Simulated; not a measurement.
# USi2Ni2, PBE: a self-consistent calculation at fixed positions

Program: an electronic-structure code (development build), plane waves with its own PAW datasets. The cell is a known structure type with other elements put in, at an estimated volume. It was generated, and needn't be a real material.

## Input

Lengths are in Å, energies in eV and positions fractional. Keys for the starting density, mixing and convergence are left out.

```yaml
crystal:
  lattice:
    - [0.0, 4.083831, 0.0]
    - [4.083831, 0.0, 0.0]
    - [2.041915, 2.041915, -4.763693]
  atoms:
    - { symbol: U, position: [0.0, 0.0, 0.0] }
    - { symbol: Si, position: [0.375, 0.375, 0.25] }
    - { symbol: Si, position: [0.625, 0.625, 0.75] }
    - { symbol: Ni, position: [0.75, 0.25, 0.5] }
    - { symbol: Ni, position: [0.25, 0.75, 0.5] }
kpoints:
  mp_grid: { grid: [5, 5, 4], shift: [0.0, 0.0, 0.5] }
magnetization:
  spin_polarized: false
scf:
  occupations: { method: cold, width: 0.1885 }
  lower_state_search: "off"
hamiltonian:
  pseudopotentials: { kind: paw }
  xc: pbe
basis:
  ecutwfc: 420
```

## Result

- Free energy: -27044.2917 eV per cell, -5408.8583 eV per atom (its zero depends on the PAW datasets)
- Energy extrapolated to zero smearing: -27044.2806 eV per cell
- Valence electrons: 58
- k-points at the start of the run: 30
- Spin: not polarised

Electrons near each atom are the smooth valence density's integral over a sphere (radii in Å: U 1.40, Si 1.40, Ni 1.38). The spheres may overlap, only waves up to 11 Å⁻¹ are summed, and the values aren't ionic charges.

| Atom | Electrons |
|---|---|
| U 1 | 10.79 |
| Si 2 | 3.65 |
| Si 3 | 3.65 |
| Ni 4 | 17.88 |
| Ni 5 | 17.88 |

Long-wave Fourier components of the smooth valence density, as the integral over the cell of the density times exp(-iG·r), in electrons:

| h k l | d, Å | Re | Im |
|---|---|---|---|
| 0 0 1 | 4.764 | -22.6 | 0.00 |
| 0 1 0 | 3.753 | 4.86 | 0.00 |
| 0 1 1 | 3.753 | 4.86 | 0.00 |
| 1 0 0 | 3.753 | 4.86 | 0.00 |
| 1 0 1 | 3.753 | 4.86 | 0.00 |
| 1 1 1 | 2.888 | -19.9 | 0.00 |
| 1 -1 0 | 2.888 | -19.9 | 0.00 |
| 0 1 2 | 2.507 | 4.54 | 0.00 |
| 0 1 -1 | 2.507 | 4.54 | 0.00 |
| 1 0 2 | 2.507 | 4.54 | 0.00 |
| 1 0 -1 | 2.507 | 4.54 | 0.00 |
| 1 1 0 | 2.469 | 28.1 | 0.00 |
| 1 1 2 | 2.469 | 28.1 | 0.00 |
| 1 -1 1 | 2.469 | 28.1 | 0.00 |

This state isn't known to be the ground state. Spin polarisation was switched off, and a magnetic state may lie much lower.
